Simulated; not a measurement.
# In2IrLi, PBEsol +U: a self-consistent calculation at fixed positions

Program: an electronic-structure code (development build), plane waves with its own PAW datasets. The cell is a known structure type with other elements put in, then strained and with its atoms displaced. It was generated, and needn't be a real material.

## Input

Lengths are in Å, energies in eV and positions fractional. Keys for the starting density, mixing and convergence are left out.

```yaml
crystal:
  lattice:
    - [-0.00595, 3.484762, 3.446484]
    - [3.469844, -0.001397, 3.441931]
    - [3.463693, 3.474058, 0.004755]
  atoms:
    - { symbol: In, position: [0.165547, 0.272284, 0.264492], spin: 0.0 }
    - { symbol: In, position: [0.845502, 0.78077, 0.680865], spin: 0.0 }
    - { symbol: Ir, position: [0.002737, 0.961626, 0.979626], spin: 1.0 }
    - { symbol: Li, position: [0.412048, 0.506627, 0.496173], spin: 0.0 }
kpoints:
  mp_grid: { grid: [5, 5, 5], shift: [0.0, 0.5, 0.5] }
magnetization:
  spin_polarized: true
scf:
  occupations: { method: fermi_dirac }
  lower_state_search: "off"
hamiltonian:
  pseudopotentials: { kind: paw }
  xc: pbesol
  hubbard:
    projectors: all-electron-ortho-atomic
    sites: [{ species: Ir, l: d, u: 2.78, j: 0.42 }]
basis:
  ecutwfc: 420
```

## Result

- Free energy: -23050.6020 eV per cell, -5762.6505 eV per atom (its zero depends on the PAW datasets)
- Energy extrapolated to zero smearing: -23050.5689 eV per cell
- Valence electrons: 46
- k-points at the start of the run: 63
- Spin: collinear, with every site's spin moment under 0.01 μB

Electrons near each atom are the smooth valence density's integral over a sphere (radii in Å: In 1.40, Ir 1.40, Li 1.40). The spheres may overlap, only waves up to 11 Å⁻¹ are summed, and the values aren't ionic charges.

| Atom | Electrons |
|---|---|
| In 1 | 11.44 |
| In 2 | 11.54 |
| Ir 3 | 15.85 |
| Li 4 | 2.75 |

Eigenvalues of the Hubbard occupation matrices (spin up; spin down):

- Ir 3 5d: 0.80 0.80 0.82 0.88 0.89; 0.80 0.80 0.82 0.88 0.89

Long-wave Fourier components of the smooth valence density, as its integral over the cell times exp(-iG·r), in electrons:

| h k l | d, Å | Re | Im |
|---|---|---|---|
| 1 0 0 | 4.008 | 20.7 | -1.73 |
| 0 1 0 | 4.001 | 10.6 | 3.06 |
| 1 1 1 | 3.999 | 4.00 | 3.46 |
| 0 0 1 | 3.991 | 5.60 | 0.74 |
| 1 0 1 | 3.480 | -3.04 | 0.16 |
| 0 1 1 | 3.470 | -3.87 | 3.98 |
| 1 1 0 | 3.442 | -0.94 | 6.31 |
| 1 -1 0 | 2.461 | 19.4 | 0.30 |
| 1 1 2 | 2.453 | 20.4 | 6.22 |
| 2 1 1 | 2.450 | 15.7 | 3.54 |
| 0 1 -1 | 2.444 | 20.4 | -3.11 |
| 1 2 1 | 2.444 | 19.1 | 2.91 |
| 1 0 -1 | 2.443 | 17.1 | -1.98 |
| 2 0 1 | 2.099 | -2.26 | -1.57 |

This state isn't known to be the ground state.
